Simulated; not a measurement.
# F6SiCs3, a composed functional: a self-consistent calculation at fixed positions

Program: an electronic-structure code (development build), plane waves with its own PAW datasets. The cell is a known structure type with other elements put in, then strained and with its atoms displaced. It was generated, and needn't be a real material.

## Input

Lengths are in Å, energies in eV and positions fractional. Keys for the starting density, mixing and convergence are left out.

```yaml
crystal:
  lattice:
    - [-0.136845, 6.997856, 0.049269]
    - [6.76939, -0.136845, 0.024343]
    - [3.298992, 3.395531, -4.769941]
  atoms:
    - { symbol: F, position: [0.002154, 0.286861, 0.998901] }
    - { symbol: F, position: [0.294995, 0.004423, 0.99723] }
    - { symbol: F, position: [0.003618, 0.710246, 0.99595] }
    - { symbol: F, position: [0.713037, 0.99692, 0.994938] }
    - { symbol: Si, position: [0.999504, 0.001276, 0.99812] }
    - { symbol: F, position: [0.215535, 0.214052, 0.577684] }
    - { symbol: F, position: [0.790546, 0.785315, 0.418562] }
    - { symbol: Cs, position: [0.502698, 0.497836, 0.000784] }
    - { symbol: Cs, position: [0.749314, 0.243582, 0.50586] }
    - { symbol: Cs, position: [0.255449, 0.752718, 0.492934] }
kpoints:
  mp_grid: { grid: [2, 2, 2], shift: [0, 0, 0] }
magnetization:
  spin_polarized: false
scf:
  occupations: { method: fermi_dirac, width: 0.0225 }
hamiltonian:
  pseudopotentials: { kind: paw }
  xc: { preset: r2scan0, exx: 0.381 }
basis:
  ecutwfc: 500
```

## Result

The hybrid ran on the mesh above. Its free energy and density were then corrected to a 3×3×4 mesh, by adding the change that an r2SCAN run showed between the two meshes.

- Free energy: -22560.7939 eV per cell, -2256.0794 eV per atom (its zero depends on the PAW datasets)
- Valence electrons: 73
- k-points at the start of the run: 8
- Spin: not polarised

Electrons near each atom are the smooth valence density's integral over a sphere (radii in Å: F 0.96, Si 1.40, Cs 1.40). The spheres may overlap, only waves up to 11 Å⁻¹ are summed, and the values aren't ionic charges.

| Atom | Electrons |
|---|---|
| F 1 | 6.75 |
| F 2 | 6.74 |
| F 3 | 6.74 |
| F 4 | 6.75 |
| Si 5 | 3.44 |
| F 6 | 6.74 |
| F 7 | 6.74 |
| Cs 8 | 6.68 |
| Cs 9 | 6.70 |
| Cs 10 | 6.70 |

Long-wave Fourier components of the smooth valence density, as its integral over the cell times exp(-iG·r), in electrons:

| h k l | d, Å | Re | Im |
|---|---|---|---|
| 1 0 0 | 5.694 | 9.05 | -0.12 |
| 1 0 1 | 5.616 | 9.30 | 0.10 |
| 0 1 0 | 5.552 | 9.74 | -0.16 |
| 0 1 1 | 5.513 | 10.1 | 0.21 |
| 1 -1 0 | 4.962 | 3.17 | 0.00 |
| 0 0 1 | 4.806 | 11.1 | 0.35 |
| 1 1 1 | 4.768 | 2.48 | -0.11 |
| 2 0 1 | 3.497 | 26.6 | -0.62 |
| 1 -1 -1 | 3.461 | -3.36 | 0.23 |
| 1 -1 1 | 3.444 | -3.52 | -0.19 |
| 1 1 0 | 3.411 | -4.26 | 0.26 |
| 0 2 1 | 3.383 | 25.5 | 0.30 |
| 1 1 2 | 3.360 | -4.38 | -0.20 |
| 2 -1 0 | 3.009 | -12.0 | 0.62 |

This state isn't known to be the ground state.
